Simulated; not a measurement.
# Ca2Co4O8, PBE +U: a self-consistent calculation at fixed positions

Program: an electronic-structure code (development build), plane waves with its own PAW datasets. The cell is a known structure type with other elements put in, at an estimated volume. It was generated, and needn't be a real material.

## Input

Lengths are in Å, energies in eV and positions fractional. Keys for the starting density, mixing and convergence are left out.

```yaml
crystal:
  lattice:
    - [0.0, 4.29403785, 4.29403785]
    - [4.29403785, 0.0, 4.29403785]
    - [4.29403785, 4.29403785, 0.0]
  atoms:
    - { symbol: Ca, position: [0.125, 0.125, 0.125] }
    - { symbol: Ca, position: [0.875, 0.875, 0.875] }
    - { symbol: Co, position: [0.5, 0.5, 0.5] }
    - { symbol: Co, position: [0.0, 0.5, 0.5] }
    - { symbol: Co, position: [0.5, 0.5, 0.0] }
    - { symbol: Co, position: [0.5, 0.0, 0.5] }
    - { symbol: O, position: [0.2644, 0.2644, 0.2644] }
    - { symbol: O, position: [0.2932, 0.7356, 0.7356] }
    - { symbol: O, position: [0.2644, 0.2644, 0.7068] }
    - { symbol: O, position: [0.7356, 0.2932, 0.7356] }
    - { symbol: O, position: [0.7068, 0.2644, 0.2644] }
    - { symbol: O, position: [0.7356, 0.7356, 0.7356] }
    - { symbol: O, position: [0.2644, 0.7068, 0.2644] }
    - { symbol: O, position: [0.7356, 0.7356, 0.2932] }
kpoints:
  mp_grid: { grid: [4, 4, 4], shift: [0.0, 0.0, 0.0] }
magnetization:
  spin_polarized: true
scf:
  occupations: { method: fermi_dirac, width: 0.0235 }
hamiltonian:
  pseudopotentials: { kind: paw }
  xc: pbe
  hubbard:
    projectors: all-electron-ortho-atomic
    sites: [{ species: Co, l: d, u_eff: 6.85 }]
basis:
  ecutwfc: 420
```

## Result

- Free energy: -28666.2692 eV per cell, -2047.5907 eV per atom (its zero depends on the PAW datasets)
- Energy extrapolated to zero smearing: -28666.2606 eV per cell
- Valence electrons: 136
- k-points at the start of the run: 36 (the crystal's symmetry wasn't imposed)
- Spin: collinear
- Total spin moment of the cell: about 8.0 μB

Electrons near each atom are the smooth valence density's integral over a sphere (radii in Å: Ca 1.40, Co 1.39, O 0.95). The spheres may overlap, only waves up to 11 Å⁻¹ are summed, and the values aren't ionic charges. The spin moments are the program's own, from other spheres that don't overlap.

| Atom | Electrons | Spin moment, μB |
|---|---|---|
| Ca 1 | 9.23 | 0.01 |
| Ca 2 | 9.23 | 0.01 |
| Co 3 | 16.83 | 2.33 |
| Co 4 | 16.84 | 2.33 |
| Co 5 | 16.83 | 2.33 |
| Co 6 | 16.83 | 2.33 |
| O 7 | 5.69 | -0.25 |
| O 8 | 5.69 | -0.25 |
| O 9 | 5.69 | -0.24 |
| O 10 | 5.69 | -0.24 |
| O 11 | 5.69 | -0.25 |
| O 12 | 5.69 | -0.25 |
| O 13 | 5.69 | -0.24 |
| O 14 | 5.69 | -0.24 |

Long-wave Fourier components of the smooth valence density, as its integral over the cell times exp(-iG·r), in electrons:

| h k l | d, Å | Re | Im |
|---|---|---|---|
| 0 0 1 | 4.958 | -24.6 | 0.00 |
| 0 1 0 | 4.958 | -24.6 | 0.00 |
| 1 0 0 | 4.958 | -24.6 | 0.00 |
| 1 1 1 | 4.958 | 24.6 | 0.00 |
| 1 2 1 | 3.036 | -12.8 | 0.00 |
| 2 1 1 | 3.036 | -12.8 | 0.00 |
| 0 1 -1 | 3.036 | 12.8 | 0.00 |
| 1 0 -1 | 3.036 | 12.8 | 0.00 |
| 1 1 2 | 3.036 | -12.8 | 0.00 |
| 1 -1 0 | 3.036 | 12.8 | 0.00 |
| 0 1 2 | 2.589 | -28.5 | 0.00 |
| 0 2 1 | 2.589 | -28.5 | 0.00 |
| 1 0 2 | 2.589 | -28.4 | 0.00 |
| 1 2 2 | 2.589 | -28.4 | 0.00 |

This state isn't known to be the ground state.
